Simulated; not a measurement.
# SBeO4, r2SCAN: a self-consistent calculation at fixed positions

Program: an electronic-structure code (development build), plane waves with its own PAW datasets. The cell matches entry 1528540 of the Crystallography Open Database, at 0.989 times its volume per atom.

## Input

Lengths are in Å, energies in eV and positions fractional. Keys for the starting density, mixing and convergence are left out.

```yaml
crystal:
  lattice:
    - [-2.23677959, 2.23677959, 3.4373673]
    - [2.23677959, -2.23677959, 3.4373673]
    - [2.23677959, 2.23677959, -3.4373673]
  atoms:
    - { symbol: S, position: [0.0, 0.0, 0.0] }
    - { symbol: Be, position: [0.75, 0.25, 0.5] }
    - { symbol: O, position: [0.364, 0.002, 0.106] }
    - { symbol: O, position: [0.998, 0.104, 0.362] }
    - { symbol: O, position: [0.896, 0.258, 0.894] }
    - { symbol: O, position: [0.742, 0.636, 0.638] }
kpoints:
  mp_grid: { grid: [5, 5, 6], shift: [0.5, 0.5, 0.0] }
magnetization:
  spin_polarized: false
scf:
  occupations: { method: fermi_dirac }
  lower_state_search: "off"
hamiltonian:
  pseudopotentials: { kind: paw }
  xc: r2scan
basis:
  ecutwfc: 500
```

## Result

- Free energy: -3274.6818 eV per cell, -545.7803 eV per atom (its zero depends on the PAW datasets)
- Energy extrapolated to zero smearing: -3274.6818 eV per cell
- Valence electrons: 32
- k-points at the start of the run: 76
- Spin: not polarised

Electrons near each atom are the smooth valence density's integral over a sphere (radii in Å: S 1.32, Be 1.31, O 0.95). The spheres may overlap, only waves up to 11 Å⁻¹ are summed, and the values aren't ionic charges.

| Atom | Electrons |
|---|---|
| S 1 | 9.84 |
| Be 2 | 5.46 |
| O 3 | 6.04 |
| O 4 | 6.04 |
| O 5 | 6.04 |
| O 6 | 6.04 |

Long-wave Fourier components of the smooth valence density, as its integral over the cell times exp(-iG·r), in electrons:

| h k l | d, Å | Re | Im |
|---|---|---|---|
| 1 0 -1 | 3.750 | 8.43 | -5.07 |
| 0 1 0 | 3.750 | 8.43 | -5.07 |
| 0 1 -1 | 3.750 | 8.43 | 5.07 |
| 1 0 0 | 3.750 | 8.43 | 5.07 |
| 1 1 -1 | 3.437 | 0.85 | 0.00 |
| 0 0 1 | 3.163 | 3.13 | 0.00 |
| 1 -1 0 | 3.163 | 3.13 | 0.00 |
| 2 0 -1 | 2.328 | 1.37 | 10.5 |
| 0 2 -1 | 2.328 | 1.37 | 10.5 |
| 1 1 0 | 2.328 | 1.37 | -10.5 |
| 1 1 -2 | 2.328 | 1.37 | -10.5 |
| 1 -1 1 | 2.237 | -5.78 | 0.00 |
| 1 -1 -1 | 2.237 | -5.78 | 0.00 |
| 1 2 -2 | 2.040 | -3.11 | 2.33 |

This state isn't known to be the ground state.
